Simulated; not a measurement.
# Na2Ni2Br2, r2SCAN: a self-consistent calculation at fixed positions

Program: an electronic-structure code (development build), plane waves with its own PAW datasets. The cell is a known structure type with other elements put in, at an estimated volume. It was generated, and needn't be a real material.

## Input

Lengths are in Å, energies in eV and positions fractional. Keys for the starting density, mixing and convergence are left out.

```yaml
crystal:
  lattice:
    - [3.813145, 0.0, 0.0]
    - [0.0, 3.813145, 0.0]
    - [0.0, 0.0, 7.788573]
  atoms:
    - { symbol: Na, position: [0.0, 0.5, 0.145] }
    - { symbol: Na, position: [0.5, 0.0, 0.855] }
    - { symbol: Ni, position: [0.0, 0.0, 0.0] }
    - { symbol: Ni, position: [0.5, 0.5, 0.0] }
    - { symbol: Br, position: [0.0, 0.5, 0.66] }
    - { symbol: Br, position: [0.5, 0.0, 0.34] }
kpoints:
  mp_grid: { grid: [5, 5, 3], shift: [0.0, 0.0, 0.5] }
magnetization:
  spin_polarized: false
scf:
  occupations: { method: cold, width: 0.015 }
  lower_state_search: "off"
hamiltonian:
  pseudopotentials: { kind: paw }
  xc: r2scan
basis:
  ecutwfc: 500
```

## Result

- Free energy: -20249.1290 eV per cell, -3374.8548 eV per atom (its zero depends on the PAW datasets)
- Energy extrapolated to zero smearing: -20249.1287 eV per cell
- Valence electrons: 68
- k-points at the start of the run: 12
- Spin: not polarised

Electrons near each atom are the smooth valence density's integral over a sphere (radii in Å: Na 1.40, Ni 1.38, Br 1.40). The spheres may overlap, only waves up to 11 Å⁻¹ are summed, and the values aren't ionic charges.

| Atom | Electrons |
|---|---|
| Na 1 | 8.98 |
| Na 2 | 8.98 |
| Ni 3 | 17.58 |
| Ni 4 | 17.58 |
| Br 5 | 5.97 |
| Br 6 | 5.97 |

Long-wave Fourier components of the smooth valence density, as its integral over the cell times exp(-iG·r), in electrons:

| h k l | d, Å | Re | Im |
|---|---|---|---|
| 0 0 1 | 7.789 | 38.0 | 0.00 |
| 0 0 2 | 3.894 | 23.2 | 0.00 |
| 0 1 1 | 3.425 | 0.00 | 4.95 |
| 0 1 -1 | 3.425 | 0.00 | -4.95 |
| 1 0 1 | 3.425 | 0.00 | -4.95 |
| 1 0 -1 | 3.425 | 0.00 | 4.95 |
| 0 1 2 | 2.724 | 0.00 | 16.5 |
| 0 1 -2 | 2.724 | 0.00 | -16.5 |
| 1 0 2 | 2.724 | 0.00 | -16.5 |
| 1 0 -2 | 2.724 | 0.00 | 16.5 |
| 1 1 0 | 2.696 | 8.77 | 0.00 |
| 1 -1 0 | 2.696 | 8.77 | 0.00 |
| 0 0 3 | 2.596 | 18.4 | 0.00 |
| 1 1 1 | 2.548 | 19.5 | 0.00 |

This state isn't known to be the ground state.
